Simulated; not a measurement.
# In10P10, r2SCAN: a self-consistent calculation at fixed positions

Program: an electronic-structure code (development build), plane waves with its own PAW datasets. The cell is a slab in vacuum. It was generated, and needn't be a real material.

## Input

Lengths are in Å, energies in eV and positions fractional. Keys for the starting density, mixing and convergence are left out.

```yaml
crystal:
  lattice:
    - [4.150122, 0.0, 0.0]
    - [2.106184, 3.597371, 0.0]
    - [0.0, 0.0, 47.25974786]
  atoms:
    - { symbol: In, position: [0.118057, 0.134066, 0.16538842] }
    - { symbol: In, position: [0.466208, 0.423946, 0.23669422] }
    - { symbol: In, position: [0.780059, 0.780745, 0.30871885] }
    - { symbol: In, position: [0.149739, 0.105036, 0.37926815] }
    - { symbol: In, position: [0.51308, 0.441559, 0.4534193] }
    - { symbol: In, position: [0.820301, 0.763397, 0.52883903] }
    - { symbol: In, position: [0.144125, 0.111564, 0.59800671] }
    - { symbol: In, position: [0.521749, 0.383535, 0.67175981] }
    - { symbol: In, position: [0.805951, 0.756719, 0.74391776] }
    - { symbol: In, position: [0.198037, 0.049726, 0.81610278] }
    - { symbol: P, position: [0.44025, 0.481065, 0.18468272] }
    - { symbol: P, position: [0.816603, 0.765329, 0.25704647] }
    - { symbol: P, position: [0.114376, 0.118974, 0.32809431] }
    - { symbol: P, position: [0.465385, 0.46236, 0.40170827] }
    - { symbol: P, position: [0.79562, 0.766803, 0.4710972] }
    - { symbol: P, position: [0.168953, 0.08445, 0.54560487] }
    - { symbol: P, position: [0.477923, 0.382523, 0.6152054] }
    - { symbol: P, position: [0.805516, 0.748278, 0.69125313] }
    - { symbol: P, position: [0.14669, 0.092102, 0.76305651] }
    - { symbol: P, position: [0.461472, 0.42841, 0.83461158] }
kpoints:
  mp_grid: { grid: [5, 5, 1], shift: [0.0, 0.0, 0.0] }
magnetization:
  spin_polarized: false
scf:
  occupations: { method: fermi_dirac }
hamiltonian:
  pseudopotentials: { kind: paw }
  xc: r2scan
basis:
  ecutwfc: 500
```

## Result

- Free energy: -63713.3028 eV per cell, -3185.6651 eV per atom (its zero depends on the PAW datasets)
- Energy extrapolated to zero smearing: -63713.1808 eV per cell
- Valence electrons: 180
- k-points at the start of the run: 13
- Spin: not polarised

Electrons near each atom are the smooth valence density's integral over a sphere (radii in Å: In 1.40, P 1.39). The spheres may overlap, only waves up to 11 Å⁻¹ are summed, and the values aren't ionic charges.

| Atom | Electrons |
|---|---|
| In 1 | 11.46 |
| In 2 | 11.55 |
| In 3 | 11.58 |
| In 4 | 11.54 |
| In 5 | 11.63 |
| In 6 | 11.52 |
| In 7 | 11.64 |
| In 8 | 11.49 |
| In 9 | 11.56 |
| In 10 | 11.58 |
| P 11 | 4.59 |
| P 12 | 4.61 |
| P 13 | 4.64 |
| P 14 | 4.56 |
| P 15 | 4.58 |
| P 16 | 4.66 |
| P 17 | 4.61 |
| P 18 | 4.61 |
| P 19 | 4.57 |
| P 20 | 4.39 |

Long-wave Fourier components of the smooth valence density, as its integral over the cell times exp(-iG·r), in electrons:

| h k l | d, Å | Re | Im |
|---|---|---|---|
| 0 0 1 | 47.260 | -60.5 | -1.87 |
| 0 0 2 | 23.630 | -40.2 | -2.03 |
| 0 0 3 | 15.753 | -13.7 | -0.19 |
| 0 0 4 | 11.815 | 6.94 | -0.66 |
| 0 0 5 | 9.452 | 17.3 | 3.78 |
| 0 0 6 | 7.877 | 12.0 | 1.14 |
| 0 0 7 | 6.751 | 4.70 | 0.15 |
| 0 0 8 | 5.907 | -11.5 | -0.63 |
| 0 0 9 | 5.251 | -11.1 | -5.31 |
| 0 0 10 | 4.726 | -11.3 | -1.80 |
| 0 0 11 | 4.296 | 4.86 | 0.78 |
| 0 0 12 | 3.938 | 16.4 | 6.17 |
| 0 0 13 | 3.635 | 41.5 | 25.3 |
| 1 1 0 | 3.608 | -0.43 | -9.55 |

This state isn't known to be the ground state.
